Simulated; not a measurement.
# Cr2Pb4, PBE: a self-consistent calculation at fixed positions

Program: an electronic-structure code (development build), plane waves with its own PAW datasets. The cell matches entry 4031247 of the Crystallography Open Database, at 1.034 times its volume per atom.

## Input

Lengths are in Å, energies in eV and positions fractional. Keys for the starting density, mixing and convergence are left out.

```yaml
crystal:
  lattice:
    - [0.0, 5.74273, 0.0]
    - [7.082363, -2.871365, 0.0]
    - [3.066527, 0.0, -6.546328]
  atoms:
    - { symbol: Cr, position: [0.818, 0.636, 0.631] }
    - { symbol: Cr, position: [0.182, 0.364, 0.369] }
    - { symbol: Pb, position: [0.145, 0.29, 0.895] }
    - { symbol: Pb, position: [0.855, 0.71, 0.105] }
    - { symbol: Pb, position: [0.524, 0.048, 0.743] }
    - { symbol: Pb, position: [0.476, 0.952, 0.257] }
kpoints:
  mp_grid: { grid: [4, 3, 3], shift: [0.0, 0.0, 0.0] }
magnetization:
  spin_polarized: false
scf:
  occupations: { method: fermi_dirac }
  lower_state_search: "off"
hamiltonian:
  pseudopotentials: { kind: paw }
  xc: pbe
basis:
  ecutwfc: 420
```

## Result

- Free energy: -54368.4484 eV per cell, -9061.4081 eV per atom (its zero depends on the PAW datasets)
- Energy extrapolated to zero smearing: -54367.9880 eV per cell
- Valence electrons: 84
- k-points at the start of the run: 19
- Spin: not polarised

Electrons near each atom are the smooth valence density's integral over a sphere (radii in Å: Cr 1.40, Pb 1.40). The spheres may overlap, only waves up to 11 Å⁻¹ are summed, and the values aren't ionic charges.

| Atom | Electrons |
|---|---|
| Cr 1 | 12.53 |
| Cr 2 | 12.53 |
| Pb 3 | 11.83 |
| Pb 4 | 11.83 |
| Pb 5 | 11.82 |
| Pb 6 | 11.82 |

Long-wave Fourier components of the smooth valence density, as its integral over the cell times exp(-iG·r), in electrons:

| h k l | d, Å | Re | Im |
|---|---|---|---|
| 0 0 1 | 6.546 | 0.70 | 0.00 |
| 0 1 0 | 6.414 | 0.25 | 0.00 |
| 0 1 1 | 6.037 | 12.6 | 0.00 |
| 1 0 0 | 5.241 | 1.62 | 0.00 |
| 1 -1 0 | 5.241 | 1.62 | 0.00 |
| 1 0 1 | 4.489 | -3.93 | 0.00 |
| 1 -1 -1 | 4.489 | -3.93 | 0.00 |
| 0 1 -1 | 3.839 | 0.41 | 0.00 |
| 1 0 -1 | 3.784 | 11.7 | 0.00 |
| 1 -1 1 | 3.784 | 11.6 | 0.00 |
| 0 1 2 | 3.598 | 14.6 | 0.00 |
| 1 1 1 | 3.579 | 2.35 | 0.00 |
| 1 -2 -1 | 3.579 | 2.35 | 0.00 |
| 0 2 1 | 3.532 | 8.73 | 0.00 |

This state isn't known to be the ground state.
